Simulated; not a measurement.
# BNi6Si2, r2SCAN: a self-consistent calculation at fixed positions

Program: an electronic-structure code (development build), plane waves with its own PAW datasets. The cell is a crystal's, with a point defect. It was generated, and needn't be a real material.

## Input

Lengths are in Å, energies in eV and positions fractional. Keys for the starting density, mixing and convergence are left out.

```yaml
crystal:
  lattice:
    - [5.914326, 0.008813, 0.000943]
    - [-2.949531, 5.13385, 0.003826]
    - [0.000447, 0.002353, 2.836514]
  atoms:
    - { symbol: B, position: [0.966016, 0.977575, 0.57783] }
    - { symbol: Ni, position: [0.392008, 0.70307, 0.965806] }
    - { symbol: Si, position: [0.680972, 0.379599, 0.909491] }
    - { symbol: Ni, position: [0.614878, 0.018762, 0.510036] }
    - { symbol: Ni, position: [0.367263, 0.350988, 0.429115] }
    - { symbol: Ni, position: [0.02984, 0.586386, 0.549819] }
    - { symbol: Ni, position: [0.273513, 0.031033, 0.00605] }
    - { symbol: Si, position: [0.734107, 0.710028, 0.062517] }
    - { symbol: Ni, position: [0.941423, 0.175159, 0.078189] }
kpoints:
  mp_grid: { grid: [4, 4, 6], shift: [0.5, 0.0, 0.0] }
magnetization:
  spin_polarized: false
scf:
  occupations: { method: cold, width: 0.137 }
  lower_state_search: "off"
hamiltonian:
  pseudopotentials: { kind: paw }
  xc: r2scan
basis:
  ecutwfc: 500
```

## Result

- Free energy: -36502.2212 eV per cell, -4055.8024 eV per atom (its zero depends on the PAW datasets)
- Energy extrapolated to zero smearing: -36502.2209 eV per cell
- Valence electrons: 119
- k-points at the start of the run: 48
- Spin: not polarised

Electrons near each atom are the smooth valence density's integral over a sphere (radii in Å: B 1.15, Ni 1.38, Si 1.40). The spheres may overlap, only waves up to 11 Å⁻¹ are summed, and the values aren't ionic charges.

| Atom | Electrons |
|---|---|
| B 1 | 3.44 |
| Ni 2 | 18.56 |
| Si 3 | 4.83 |
| Ni 4 | 18.70 |
| Ni 5 | 18.48 |
| Ni 6 | 18.15 |
| Ni 7 | 18.49 |
| Si 8 | 4.85 |
| Ni 9 | 18.80 |

Long-wave Fourier components of the smooth valence density, as its integral over the cell times exp(-iG·r), in electrons:

| h k l | d, Å | Re | Im |
|---|---|---|---|
| 0 1 0 | 5.138 | 10.9 | -7.61 |
| 1 0 0 | 5.133 | -6.19 | -19.3 |
| 1 -1 0 | 5.119 | -12.0 | 14.2 |
| 1 1 0 | 2.968 | -3.86 | 2.59 |
| 1 -2 0 | 2.960 | -3.15 | 23.6 |
| 2 -1 0 | 2.957 | -23.0 | -15.1 |
| 0 0 1 | 2.837 | 0.67 | -3.90 |
| 0 2 0 | 2.569 | 8.76 | -23.4 |
| 2 0 0 | 2.566 | 12.0 | 19.7 |
| 2 -2 0 | 2.560 | -6.49 | -13.1 |
| 0 1 1 | 2.485 | 2.92 | 1.00 |
| 1 0 1 | 2.484 | 2.30 | -13.0 |
| 1 -1 -1 | 2.482 | 3.32 | 18.2 |
| 0 1 -1 | 2.482 | 30.1 | 6.78 |

This state isn't known to be the ground state.
